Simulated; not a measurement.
# NdAg2In, PBE: a self-consistent calculation at fixed positions

Program: an electronic-structure code (development build), plane waves with its own PAW datasets. The cell matches entry 1509647 of the Crystallography Open Database, at 1.008 times its volume per atom.

## Input

Lengths are in Å, energies in eV and positions fractional. Keys for the starting density, mixing and convergence are left out.

```yaml
crystal:
  lattice:
    - [0.0, 3.531372, 3.531372]
    - [3.531372, 0.0, 3.531372]
    - [3.531372, 3.531372, 0.0]
  atoms:
    - { symbol: Nd, position: [0.5, 0.5, 0.5] }
    - { symbol: Ag, position: [0.25, 0.25, 0.25] }
    - { symbol: Ag, position: [0.75, 0.75, 0.75] }
    - { symbol: In, position: [0.0, 0.0, 0.0] }
kpoints:
  mp_grid: { grid: [5, 5, 5], shift: [0.0, 0.0, 0.0] }
magnetization:
  spin_polarized: false
scf:
  occupations: { method: fermi_dirac }
  lower_state_search: "off"
hamiltonian:
  pseudopotentials: { kind: paw }
  xc: pbe
basis:
  ecutwfc: 420
```

## Result

- Free energy: -28109.6034 eV per cell, -7027.4009 eV per atom (its zero depends on the PAW datasets)
- Energy extrapolated to zero smearing: -28109.2873 eV per cell
- Valence electrons: 65
- k-points at the start of the run: 10
- Spin: not polarised

Electrons near each atom are the smooth valence density's integral over a sphere (radii in Å: Nd 1.40, Ag 1.40, In 1.40). The spheres may overlap, only waves up to 11 Å⁻¹ are summed, and the values aren't ionic charges.

| Atom | Electrons |
|---|---|
| Nd 1 | 11.56 |
| Ag 2 | 18.11 |
| Ag 3 | 18.11 |
| In 4 | 11.45 |

Long-wave Fourier components of the smooth valence density, as its integral over the cell times exp(-iG·r), in electrons:

| h k l | d, Å | Re | Im |
|---|---|---|---|
| 0 0 1 | 4.078 | 0.53 | 0.00 |
| 0 1 0 | 4.078 | 0.53 | 0.00 |
| 1 0 0 | 4.078 | 0.53 | 0.00 |
| 1 1 1 | 4.078 | 0.53 | 0.00 |
| 0 1 1 | 3.531 | -11.6 | 0.00 |
| 1 0 1 | 3.531 | -11.6 | 0.00 |
| 1 1 0 | 3.531 | -11.6 | 0.00 |
| 0 1 -1 | 2.497 | 32.8 | 0.00 |
| 1 0 -1 | 2.497 | 32.8 | 0.00 |
| 1 1 2 | 2.497 | 32.8 | 0.00 |
| 1 -1 0 | 2.497 | 32.8 | 0.00 |
| 1 2 1 | 2.497 | 32.8 | 0.00 |
| 2 1 1 | 2.497 | 32.8 | 0.00 |
| 0 1 2 | 2.130 | 1.46 | 0.00 |

This state isn't known to be the ground state.
